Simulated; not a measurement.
# CrF3, r2SCAN +U: a self-consistent calculation at fixed positions

Program: an electronic-structure code (development build), plane waves with its own PAW datasets. The cell is a known structure type with other elements put in, at an estimated volume. It was generated, and needn't be a real material.

## Input

Lengths are in Å, energies in eV and positions fractional. Keys for the starting density, mixing and convergence are left out.

```yaml
crystal:
  lattice:
    - [3.81870477, 0.0, 0.0]
    - [0.0, 3.81870477, 0.0]
    - [0.0, 0.0, 3.81870477]
  atoms:
    - { symbol: Cr, position: [0.0, 0.0, 0.0], spin: 3.0 }
    - { symbol: F, position: [0.5, 0.0, 0.0] }
    - { symbol: F, position: [0.0, 0.5, 0.0] }
    - { symbol: F, position: [0.0, 0.0, 0.5] }
kpoints:
  mp_grid: { grid: [5, 5, 5], shift: [0.0, 0.0, 0.0] }
magnetization:
  spin_polarized: true
scf:
  occupations: { method: fermi_dirac, width: 0.0148 }
hamiltonian:
  pseudopotentials: { kind: paw }
  xc: r2scan
  hubbard:
    projectors: all-electron-ortho-atomic
    sites: [{ species: Cr, l: d, u_eff: 2.3 }]
basis:
  ecutwfc: 500
```

## Result

- Free energy: -5814.3762 eV per cell, -1453.5941 eV per atom (its zero depends on the PAW datasets)
- Energy extrapolated to zero smearing: -5814.3762 eV per cell
- Valence electrons: 35
- k-points at the start of the run: 10
- Spin: collinear
- Total spin moment of the cell: about 3.0 μB

Electrons near each atom are the smooth valence density's integral over a sphere (radii in Å: Cr 1.40, F 0.96). The spheres may overlap, only waves up to 11 Å⁻¹ are summed, and the values aren't ionic charges. The spin moments are the program's own, from other spheres that don't overlap.

| Atom | Electrons | Spin moment, μB |
|---|---|---|
| Cr 1 | 14.08 | 2.42 |
| F 2 | 6.80 | 0.03 |
| F 3 | 6.80 | 0.03 |
| F 4 | 6.80 | 0.03 |

Eigenvalues of the Hubbard occupation matrices (spin up; spin down):

- Cr 1 3d: 0.21 0.21 0.97 0.97 0.97; 0.08 0.08 0.08 0.18 0.18

Long-wave Fourier components of the smooth valence density, as the integral over the cell of the density times exp(-iG·r), in electrons:

| h k l | d, Å | Re | Im |
|---|---|---|---|
| 0 0 1 | 3.819 | 16.4 | 0.00 |
| 0 1 0 | 3.819 | 16.4 | 0.00 |
| 1 0 0 | 3.819 | 16.4 | 0.00 |
| 0 1 1 | 2.700 | 3.33 | 0.00 |
| 0 1 -1 | 2.700 | 3.33 | 0.00 |
| 1 0 1 | 2.700 | 3.33 | 0.00 |
| 1 0 -1 | 2.700 | 3.33 | 0.00 |
| 1 1 0 | 2.700 | 3.33 | 0.00 |
| 1 -1 0 | 2.700 | 3.33 | 0.00 |
| 1 1 1 | 2.205 | -5.97 | 0.00 |
| 1 1 -1 | 2.205 | -5.97 | 0.00 |
| 1 -1 1 | 2.205 | -5.97 | 0.00 |
| 1 -1 -1 | 2.205 | -5.97 | 0.00 |
| 0 0 2 | 1.909 | 17.7 | 0.00 |

This state isn't known to be the ground state.
